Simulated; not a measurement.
# Co3O8Ca2, r2SCAN: a self-consistent calculation at fixed positions

Program: an electronic-structure code (development build), plane waves with its own PAW datasets. The cell is a known structure type with other elements put in, at an estimated volume. It was generated, and needn't be a real material.

## Input

Lengths are in Å, energies in eV and positions fractional. Keys for the starting density, mixing and convergence are left out.

```yaml
crystal:
  lattice:
    - [0.0, 5.75798875, 0.0]
    - [5.41945686, -2.87899437, 0.0]
    - [1.64183839, 0.0, -4.57792118]
  atoms:
    - { symbol: Co, position: [0.25914, 0.0, 0.0] }
    - { symbol: Co, position: [0.74086, 0.0, 0.0] }
    - { symbol: O, position: [0.60385, 0.2077, 0.03742] }
    - { symbol: O, position: [0.39615, 0.7923, 0.96258] }
    - { symbol: Ca, position: [0.72442, 0.44884, 0.33407] }
    - { symbol: Ca, position: [0.27558, 0.55116, 0.66593] }
    - { symbol: Co, position: [0.0, 0.0, 0.5] }
    - { symbol: O, position: [0.32217, 0.20118, 0.60829] }
    - { symbol: O, position: [0.12099, 0.79882, 0.39171] }
    - { symbol: O, position: [0.67783, 0.79882, 0.39171] }
    - { symbol: O, position: [0.87901, 0.20118, 0.60829] }
    - { symbol: O, position: [0.09726, 0.19452, 0.09798] }
    - { symbol: O, position: [0.90274, 0.80548, 0.90202] }
kpoints:
  mp_grid: { grid: [4, 4, 4], shift: [0.0, 0.5, 0.0] }
magnetization:
  spin_polarized: false
scf:
  occupations: { method: fermi_dirac }
  lower_state_search: "off"
hamiltonian:
  pseudopotentials: { kind: paw }
  xc: r2scan
basis:
  ecutwfc: 500
```

## Result

- Free energy: -23589.2860 eV per cell, -1814.5605 eV per atom (its zero depends on the PAW datasets)
- Energy extrapolated to zero smearing: -23589.1130 eV per cell
- Valence electrons: 119
- k-points at the start of the run: 22
- Spin: not polarised

Electrons near each atom are the smooth valence density's integral over a sphere (radii in Å: Co 1.39, O 0.95, Ca 1.40). The spheres may overlap, only waves up to 11 Å⁻¹ are summed, and the values aren't ionic charges.

| Atom | Electrons |
|---|---|
| Co 1 | 18.10 |
| Co 2 | 18.10 |
| O 3 | 5.68 |
| O 4 | 5.68 |
| Ca 5 | 8.73 |
| Ca 6 | 8.73 |
| Co 7 | 18.22 |
| O 8 | 5.72 |
| O 9 | 5.72 |
| O 10 | 5.72 |
| O 11 | 5.72 |
| O 12 | 5.70 |
| O 13 | 5.70 |

Long-wave Fourier components of the smooth valence density, as its integral over the cell times exp(-iG·r), in electrons:

| h k l | d, Å | Re | Im |
|---|---|---|---|
| 0 1 0 | 5.101 | 43.2 | 0.00 |
| 1 -1 0 | 5.014 | 14.0 | 0.00 |
| 1 0 0 | 5.014 | 14.0 | 0.00 |
| 0 0 1 | 4.578 | 9.39 | 0.00 |
| 0 1 1 | 4.180 | 22.2 | 0.00 |
| 1 0 1 | 3.700 | -6.58 | 0.00 |
| 1 -1 -1 | 3.700 | -6.58 | 0.00 |
| 1 0 -1 | 3.132 | -25.6 | 0.00 |
| 1 -1 1 | 3.132 | -25.6 | 0.00 |
| 0 1 -1 | 2.948 | 17.3 | 0.00 |
| 1 -2 0 | 2.928 | 15.9 | 0.00 |
| 1 1 0 | 2.928 | 15.9 | 0.00 |
| 2 -1 0 | 2.879 | 0.13 | 0.00 |
| 1 -2 -1 | 2.875 | -23.4 | 0.00 |

This state isn't known to be the ground state.
